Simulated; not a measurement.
# BaP2Be2, PBEsol with spin-orbit coupling: a self-consistent calculation at fixed positions

Program: an electronic-structure code (development build), plane waves with its own PAW datasets. The cell is a known structure type with other elements put in, at an estimated volume. It was generated, and needn't be a real material.

## Input

Lengths are in Å, energies in eV and positions fractional. Keys for the starting density, mixing and convergence are left out.

```yaml
crystal:
  lattice:
    - [0.0, 3.895494, 0.0]
    - [3.895494, 0.0, 0.0]
    - [1.947747, 1.947747, -6.301591]
  atoms:
    - { symbol: Ba, position: [0.0, 0.0, 0.0] }
    - { symbol: P, position: [0.357, 0.357, 0.286] }
    - { symbol: P, position: [0.643, 0.643, 0.714] }
    - { symbol: Be, position: [0.75, 0.25, 0.5] }
    - { symbol: Be, position: [0.25, 0.75, 0.5] }
kpoints:
  mp_grid: { grid: [5, 5, 3], shift: [0.0, 0.0, 0.0] }
magnetization:
  noncollinear: true
  spin_orbit: true
scf:
  occupations: { method: fermi_dirac }
hamiltonian:
  pseudopotentials: { kind: paw_fr }
  xc: pbesol
basis:
  ecutwfc: 420
```

## Result

- Free energy: -7531.4586 eV per cell, -1506.2917 eV per atom (its zero depends on the PAW datasets)
- Energy extrapolated to zero smearing: -7531.4531 eV per cell
- Valence electrons: 24
- k-points at the start of the run: 24
- Spin: spinor wavefunctions, with every site's spin moment under 0.01 μB

Electrons near each atom are the smooth valence density's integral over a sphere (radii in Å: Ba 1.40, P 1.39, Be 1.31). The spheres may overlap, only waves up to 11 Å⁻¹ are summed, and the values aren't ionic charges.

| Atom | Electrons |
|---|---|
| Ba 1 | 7.38 |
| P 2 | 4.56 |
| P 3 | 4.56 |
| Be 4 | 1.75 |
| Be 5 | 1.75 |

Long-wave Fourier components of the smooth valence density, as its integral over the cell times exp(-iG·r), in electrons:

| h k l | d, Å | Re | Im |
|---|---|---|---|
| 0 0 1 | 6.302 | 2.72 | 0.00 |
| 0 1 0 | 3.722 | 1.40 | 0.00 |
| 0 1 1 | 3.722 | 1.40 | 0.00 |
| 1 0 0 | 3.722 | 1.40 | 0.00 |
| 1 0 1 | 3.722 | 1.40 | 0.00 |
| 0 0 2 | 3.151 | 1.21 | 0.00 |
| 0 1 2 | 2.857 | 6.00 | 0.00 |
| 0 1 -1 | 2.857 | 6.00 | 0.00 |
| 1 0 2 | 2.857 | 6.00 | 0.00 |
| 1 0 -1 | 2.857 | 6.00 | 0.00 |
| 1 1 1 | 2.755 | 5.06 | 0.00 |
| 1 -1 0 | 2.755 | 5.06 | 0.00 |
| 1 1 0 | 2.524 | 2.40 | 0.00 |
| 1 1 2 | 2.524 | 2.40 | 0.00 |

This state isn't known to be the ground state.
